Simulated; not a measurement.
# Mo4Si2, PBE with spin-orbit coupling: a self-consistent calculation at fixed positions

Program: an electronic-structure code (development build), plane waves with its own PAW datasets. The cell is a known structure type with other elements put in, at an estimated volume. It was generated, and needn't be a real material.

## Input

Lengths are in Å, energies in eV and positions fractional. Keys for the starting density, mixing and convergence are left out.

```yaml
crystal:
  lattice:
    - [-3.059831, 3.059831, 2.574639]
    - [3.059831, -3.059831, 2.574639]
    - [3.059831, 3.059831, -2.574639]
  atoms:
    - { symbol: Mo, position: [0.6661, 0.1661, 0.8322], spin: 2, spin_axis: [0.60768, 0.60768, -0.51132] }
    - { symbol: Mo, position: [0.1661, 0.3339, 0.5], spin: 2, spin_axis: [0.60768, 0.60768, -0.51132] }
    - { symbol: Mo, position: [0.3339, 0.8339, 0.1678], spin: 2, spin_axis: [0.60768, 0.60768, -0.51132] }
    - { symbol: Mo, position: [0.8339, 0.6661, 0.5], spin: 2, spin_axis: [0.60768, 0.60768, -0.51132] }
    - { symbol: Si, position: [0.25, 0.25, 0.0] }
    - { symbol: Si, position: [0.75, 0.75, 0.0] }
kpoints:
  mp_grid: { grid: [5, 5, 4], shift: [0.0, 0.0, 0.0] }
magnetization:
  noncollinear: true
  spin_orbit: true
scf:
  occupations: { method: fermi_dirac }
hamiltonian:
  pseudopotentials: { kind: paw_fr }
  xc: pbe
basis:
  ecutwfc: 420
```

## Result

- Free energy: -21101.7265 eV per cell, -3516.9544 eV per atom (its zero depends on the PAW datasets)
- Energy extrapolated to zero smearing: -21101.6443 eV per cell
- Valence electrons: 64
- k-points at the start of the run: 33
- Spin: spinor wavefunctions, with every site's spin moment under 0.01 μB

Electrons near each atom are the smooth valence density's integral over a sphere (radii in Å: Mo 1.40, Si 1.40). The spheres may overlap, only waves up to 11 Å⁻¹ are summed, and the values aren't ionic charges.

| Atom | Electrons |
|---|---|
| Mo 1 | 12.56 |
| Mo 2 | 12.56 |
| Mo 3 | 12.56 |
| Mo 4 | 12.56 |
| Si 5 | 3.95 |
| Si 6 | 3.95 |

Long-wave Fourier components of the smooth valence density, as its integral over the cell times exp(-iG·r), in electrons:

| h k l | d, Å | Re | Im |
|---|---|---|---|
| 0 0 1 | 4.327 | -6.11 | 0.00 |
| 1 -1 0 | 4.327 | -6.11 | 0.00 |
| 1 -1 1 | 3.060 | -13.2 | 0.00 |
| 1 -1 -1 | 3.060 | -13.2 | 0.00 |
| 1 1 -1 | 2.575 | 24.3 | 0.00 |
| 0 1 1 | 2.417 | 17.6 | 0.00 |
| 0 1 -2 | 2.417 | -17.6 | 0.00 |
| 1 0 1 | 2.417 | -17.6 | 0.00 |
| 1 0 -2 | 2.417 | 17.6 | 0.00 |
| 1 -2 0 | 2.417 | -17.6 | 0.00 |
| 1 -2 1 | 2.417 | 17.6 | 0.00 |
| 2 -1 0 | 2.417 | 17.6 | 0.00 |
| 2 -1 -1 | 2.417 | -17.6 | 0.00 |
| 0 2 -1 | 2.213 | -5.68 | 0.00 |

This state isn't known to be the ground state.
